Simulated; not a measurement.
# SeF2Yb2, PBE +U: a self-consistent calculation at fixed positions

Program: an electronic-structure code (development build), plane waves with its own PAW datasets. The cell is a known structure type with other elements put in, at an estimated volume. It was generated, and needn't be a real material.

## Input

Lengths are in Å, energies in eV and positions fractional. Keys for the starting density, mixing and convergence are left out.

```yaml
crystal:
  lattice:
    - [1.950593, 3.378524, 0.0]
    - [-1.950593, 3.378524, 0.0]
    - [0.0, 0.0, 6.94662]
  atoms:
    - { symbol: Se, position: [0.0, 0.0, 0.0] }
    - { symbol: F, position: [0.3333, 0.3334, 0.62] }
    - { symbol: F, position: [0.6667, 0.6666, 0.38] }
    - { symbol: Yb, position: [0.3333, 0.3334, 0.29], spin: 1, spin_axis: [-0.57, 0.7188, -0.39802] }
    - { symbol: Yb, position: [0.6667, 0.6666, 0.71], spin: 1, spin_axis: [-0.33193, -0.76541, 0.55133] }
kpoints:
  mp_grid: { grid: [5, 5, 3], shift: [0.0, 0.0, 0.5] }
magnetization:
  noncollinear: true
  spin_orbit: false
scf:
  occupations: { method: fermi_dirac }
hamiltonian:
  pseudopotentials: { kind: paw }
  xc: pbe
  hubbard:
    projectors: all-electron-ortho-atomic
    sites: [{ species: Yb, l: f, u_eff: 4.6 }]
basis:
  ecutwfc: 420
```

## Result

- Free energy: -34683.9299 eV per cell, -6936.7860 eV per atom (its zero depends on the PAW datasets)
- Energy extrapolated to zero smearing: -34683.9281 eV per cell
- Valence electrons: 78
- k-points at the start of the run: 75
- Spin: spinor wavefunctions, with every site's spin moment under 0.01 μB

Electrons near each atom are the smooth valence density's integral over a sphere (radii in Å: Se 1.40, F 0.96, Yb 1.40). The spheres may overlap, only waves up to 11 Å⁻¹ are summed, and the values aren't ionic charges.

| Atom | Electrons |
|---|---|
| Se 1 | 15.12 |
| F 2 | 6.76 |
| F 3 | 6.76 |
| Yb 4 | 22.20 |
| Yb 5 | 22.20 |

Eigenvalues of the Hubbard occupation matrices (spin and orbital together):

- Yb 4 4f: 0.99 0.99 0.99 0.99 0.99 0.99 1.00 1.00 1.00 1.00 1.00 1.00 1.00 1.00
- Yb 5 4f: 0.99 0.99 0.99 0.99 0.99 0.99 1.00 1.00 1.00 1.00 1.00 1.00 1.00 1.00

Long-wave Fourier components of the smooth valence density, as its integral over the cell times exp(-iG·r), in electrons:

| h k l | d, Å | Re | Im |
|---|---|---|---|
| 0 0 1 | 6.947 | -5.65 | 0.00 |
| 0 0 2 | 3.473 | -18.6 | 0.00 |
| 1 0 0 | 3.378 | -11.7 | 0.00 |
| 0 1 0 | 3.378 | -11.8 | 0.00 |
| 1 1 0 | 3.378 | -11.7 | 0.00 |
| 1 0 1 | 3.038 | -2.22 | 0.00 |
| 1 0 -1 | 3.038 | 40.8 | 0.00 |
| 0 1 1 | 3.038 | -2.20 | 0.00 |
| 0 1 -1 | 3.038 | 40.8 | 0.00 |
| 1 1 1 | 3.038 | 40.8 | 0.00 |
| 1 1 -1 | 3.038 | -2.22 | 0.00 |
| 1 0 2 | 2.422 | 25.2 | 0.00 |
| 1 0 -2 | 2.422 | 17.7 | 0.00 |
| 0 1 2 | 2.422 | 25.2 | 0.00 |

This state isn't known to be the ground state.
